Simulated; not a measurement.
# Cl4Mg2, r2SCAN: a self-consistent calculation at fixed positions

Program: an electronic-structure code (development build), plane waves with its own PAW datasets. The cell is a known structure type with other elements put in, at an estimated volume, with no exact symmetry. It was generated, and needn't be a real material.

## Input

Lengths are in Å, energies in eV and positions fractional. Keys for the starting density, mixing and convergence are left out.

```yaml
crystal:
  lattice:
    - [5.25951792, 3.00571489, 0.01843452]
    - [-1.78714639, 3.06456029, -0.05598647]
    - [1.81386169, 0.93150903, 5.79562425]
  atoms:
    - { symbol: Cl, position: [0.227904, 0.486275, 0.812561] }
    - { symbol: Cl, position: [0.725846, 0.004742, 0.821764] }
    - { symbol: Cl, position: [0.269526, 0.005552, 0.181721] }
    - { symbol: Cl, position: [0.772338, 0.501009, 0.176163] }
    - { symbol: Mg, position: [0.000641, 0.000988, 0.003472] }
    - { symbol: Mg, position: [0.500056, 0.492439, 0.002849] }
kpoints:
  mp_grid: { grid: [3, 5, 3], shift: [0.5, 0.5, 0.5] }
magnetization:
  spin_polarized: false
scf:
  occupations: { method: fermi_dirac, width: 0.0402 }
  lower_state_search: "off"
hamiltonian:
  pseudopotentials: { kind: paw }
  xc: r2scan
basis:
  ecutwfc: 500
```

## Result

- Free energy: -8197.1920 eV per cell, -1366.1987 eV per atom (its zero depends on the PAW datasets)
- Energy extrapolated to zero smearing: -8197.1920 eV per cell
- Valence electrons: 48
- k-points at the start of the run: 23
- Spin: not polarised

Electrons near each atom are the smooth valence density's integral over a sphere (radii in Å: Cl 1.28, Mg 1.40). The spheres may overlap, only waves up to 11 Å⁻¹ are summed, and the values aren't ionic charges.

| Atom | Electrons |
|---|---|
| Cl 1 | 6.44 |
| Cl 2 | 6.47 |
| Cl 3 | 6.46 |
| Cl 4 | 6.48 |
| Mg 5 | 9.80 |
| Mg 6 | 9.79 |

Long-wave Fourier components of the smooth valence density, as its integral over the cell times exp(-iG·r), in electrons:

| h k l | d, Å | Re | Im |
|---|---|---|---|
| 0 0 1 | 5.787 | 27.3 | -0.21 |
| 1 0 0 | 5.709 | 0.03 | -0.05 |
| 1 0 1 | 4.981 | 0.04 | 0.26 |
| 0 1 0 | 3.546 | 0.02 | -1.05 |
| 1 0 -1 | 3.518 | -0.04 | 0.45 |
| 0 1 -1 | 3.067 | -0.20 | -0.46 |
| 1 0 2 | 3.020 | -0.15 | 0.28 |
| 1 1 0 | 3.015 | 11.8 | 0.22 |
| 1 -1 0 | 3.009 | 12.5 | -0.35 |
| 2 0 1 | 2.987 | 11.9 | -0.40 |
| 0 1 1 | 2.982 | 0.37 | -0.75 |
| 1 -1 1 | 2.924 | 0.92 | -0.81 |
| 0 0 2 | 2.894 | 5.63 | -0.77 |
| 1 1 1 | 2.855 | 1.10 | -0.32 |

This state isn't known to be the ground state.
